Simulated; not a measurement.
# Y4As4Te4, r2SCAN with spin-orbit coupling: a self-consistent calculation at fixed positions

Program: an electronic-structure code (development build), plane waves with its own PAW datasets. The cell is a known structure type with other elements put in, then strained and with its atoms displaced. It was generated, and needn't be a real material.

## Input

Lengths are in Å, energies in eV and positions fractional. Keys for the starting density, mixing and convergence are left out.

```yaml
crystal:
  lattice:
    - [7.713821, 0.052965, -0.012486]
    - [0.028237, 4.089334, -0.01073]
    - [-0.016378, -0.026401, 10.118241]
  atoms:
    - { symbol: "Y", position: [0.23932, 0.267752, 0.331453] }
    - { symbol: "Y", position: [0.265954, 0.772477, 0.843346] }
    - { symbol: "Y", position: [0.730639, 0.233857, 0.168561] }
    - { symbol: "Y", position: [0.776228, 0.778197, 0.677804] }
    - { symbol: As, position: [0.100591, 0.243974, 0.050272] }
    - { symbol: As, position: [0.402195, 0.75802, 0.553217] }
    - { symbol: As, position: [0.591859, 0.236347, 0.450945] }
    - { symbol: As, position: [0.91368, 0.750811, 0.962235] }
    - { symbol: Te, position: [0.116722, 0.246123, 0.657987] }
    - { symbol: Te, position: [0.413396, 0.750391, 0.142155] }
    - { symbol: Te, position: [0.578573, 0.247072, 0.852419] }
    - { symbol: Te, position: [0.907474, 0.755309, 0.342474] }
kpoints:
  mp_grid: { grid: [3, 5, 2], shift: [0.5, 0.5, 0.5] }
magnetization:
  noncollinear: true
  spin_orbit: true
scf:
  occupations: { method: fermi_dirac, width: 0.0133 }
hamiltonian:
  pseudopotentials: { kind: paw_fr }
  xc: r2scan
basis:
  ecutwfc: 500
```

## Result

- Free energy: -62815.6228 eV per cell, -5234.6352 eV per atom (its zero depends on the PAW datasets)
- Energy extrapolated to zero smearing: -62815.6228 eV per cell
- Valence electrons: 168
- k-points at the start of the run: 15
- Spin: spinor wavefunctions, with every site's spin moment under 0.01 μB

Electrons near each atom are the smooth valence density's integral over a sphere (radii in Å: Y 1.40, As 1.40, Te 1.40). The spheres may overlap, only waves up to 11 Å⁻¹ are summed, and the values aren't ionic charges.

| Atom | Electrons |
|---|---|
| Y 1 | 8.74 |
| Y 2 | 8.82 |
| Y 3 | 8.77 |
| Y 4 | 8.70 |
| As 5 | 14.00 |
| As 6 | 13.93 |
| As 7 | 13.96 |
| As 8 | 14.01 |
| Te 9 | 14.24 |
| Te 10 | 14.24 |
| Te 11 | 14.24 |
| Te 12 | 14.23 |

Long-wave Fourier components of the smooth valence density, as its integral over the cell times exp(-iG·r), in electrons:

| h k l | d, Å | Re | Im |
|---|---|---|---|
| 0 0 1 | 10.118 | 3.51 | -0.52 |
| 1 0 0 | 7.713 | -2.11 | -4.00 |
| 1 0 -1 | 6.144 | 10.5 | 1.26 |
| 1 0 1 | 6.125 | 17.4 | -1.69 |
| 0 0 2 | 5.059 | 8.99 | -1.26 |
| 1 0 -2 | 4.237 | 14.2 | -1.21 |
| 1 0 2 | 4.224 | -17.5 | -1.73 |
| 0 1 0 | 4.089 | 5.22 | -0.07 |
| 2 0 0 | 3.857 | 8.99 | 0.20 |
| 0 1 -1 | 3.798 | -1.12 | -0.31 |
| 0 1 1 | 3.784 | 0.09 | 3.11 |
| 1 1 0 | 3.634 | -2.82 | 4.47 |
| 2 0 -1 | 3.607 | -11.9 | 1.25 |
| 2 0 1 | 3.600 | 18.7 | -1.73 |

This state isn't known to be the ground state.
